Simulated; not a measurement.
# La2Cu4V2O2, r2SCAN +U: a self-consistent calculation at fixed positions

Program: an electronic-structure code (development build), plane waves with its own PAW datasets. The cell is a known structure type with other elements put in, at an estimated volume. It was generated, and needn't be a real material.

## Input

Lengths are in Å, energies in eV and positions fractional. Keys for the starting density, mixing and convergence are left out.

```yaml
crystal:
  lattice:
    - [0.0, 3.50106, 0.0]
    - [5.276278, -1.75053, 0.0]
    - [0.025436, 0.0, -7.601158]
  atoms:
    - { symbol: La, position: [0.23032, 0.46064, 0.80207] }
    - { symbol: La, position: [0.76968, 0.53936, 0.19793] }
    - { symbol: Cu, position: [0.95307, 0.90614, 0.80056] }
    - { symbol: Cu, position: [0.04693, 0.09386, 0.19944] }
    - { symbol: Cu, position: [0.64068, 0.28136, 0.53517] }
    - { symbol: Cu, position: [0.35932, 0.71864, 0.46483] }
    - { symbol: V, position: [0.5, 0.0, 0.0] }
    - { symbol: V, position: [0.0, 0.0, 0.5] }
    - { symbol: O, position: [0.6629, 0.3258, 0.9418] }
    - { symbol: O, position: [0.3371, 0.6742, 0.0582] }
kpoints:
  mp_grid: { grid: [5, 4, 3], shift: [0.0, 0.0, 0.5] }
magnetization:
  spin_polarized: false
scf:
  occupations: { method: gaussian, width: 0.0233 }
  lower_state_search: "off"
hamiltonian:
  pseudopotentials: { kind: paw }
  xc: r2scan
  hubbard:
    projectors: all-electron-ortho-atomic
    sites:
      - { species: Cu, l: d, u_eff: 5.76 }
      - { species: V, l: d, u_eff: 2.69 }
basis:
  ecutwfc: 500
```

## Result

- Free energy: -46015.2206 eV per cell, -4601.5221 eV per atom (its zero depends on the PAW datasets)
- Energy extrapolated to zero smearing: -46015.2197 eV per cell
- Valence electrons: 136
- k-points at the start of the run: 31
- Spin: not polarised

Electrons near each atom are the smooth valence density's integral over a sphere (radii in Å: La 1.40, Cu 1.40, V 1.40, O 0.95). The spheres may overlap, only waves up to 11 Å⁻¹ are summed, and the values aren't ionic charges.

| Atom | Electrons |
|---|---|
| La 1 | 8.59 |
| La 2 | 8.59 |
| Cu 3 | 18.96 |
| Cu 4 | 18.96 |
| Cu 5 | 18.81 |
| Cu 6 | 18.81 |
| V 7 | 13.41 |
| V 8 | 12.42 |
| O 9 | 5.98 |
| O 10 | 5.98 |

Eigenvalues of the Hubbard occupation matrices (for one spin):

- Cu 3 3d: 0.97 0.98 0.98 0.98 0.98
- Cu 4 3d: 0.97 0.98 0.98 0.98 0.98
- Cu 5 3d: 0.97 0.98 0.98 0.98 0.99
- Cu 6 3d: 0.97 0.98 0.98 0.98 0.99
- V 7 3d: 0.12 0.16 0.34 0.42 0.85
- V 8 3d: 0.12 0.12 0.40 0.64 0.74

Long-wave Fourier components of the smooth valence density, as its integral over the cell times exp(-iG·r), in electrons:

| h k l | d, Å | Re | Im |
|---|---|---|---|
| 0 0 1 | 7.601 | -7.59 | 0.00 |
| 0 1 0 | 5.276 | 24.3 | 0.00 |
| 0 1 1 | 4.341 | 2.35 | 0.00 |
| 0 1 -1 | 4.328 | 10.5 | 0.00 |
| 0 0 2 | 3.801 | 20.9 | 0.00 |
| 1 0 0 | 3.323 | 6.24 | 0.00 |
| 1 -1 0 | 3.323 | 6.23 | 0.00 |
| 0 1 2 | 3.089 | -20.4 | 0.00 |
| 0 1 -2 | 3.079 | 10.7 | 0.00 |
| 1 0 1 | 3.046 | -1.76 | 0.00 |
| 1 -1 -1 | 3.046 | -1.75 | 0.00 |
| 1 0 -1 | 3.043 | 14.3 | 0.00 |
| 1 -1 1 | 3.043 | 14.3 | 0.00 |
| 0 2 0 | 2.638 | 1.08 | 0.00 |

A later search on this cell and these settings reached a state 29 meV per atom lower, so the state above isn't the ground state.
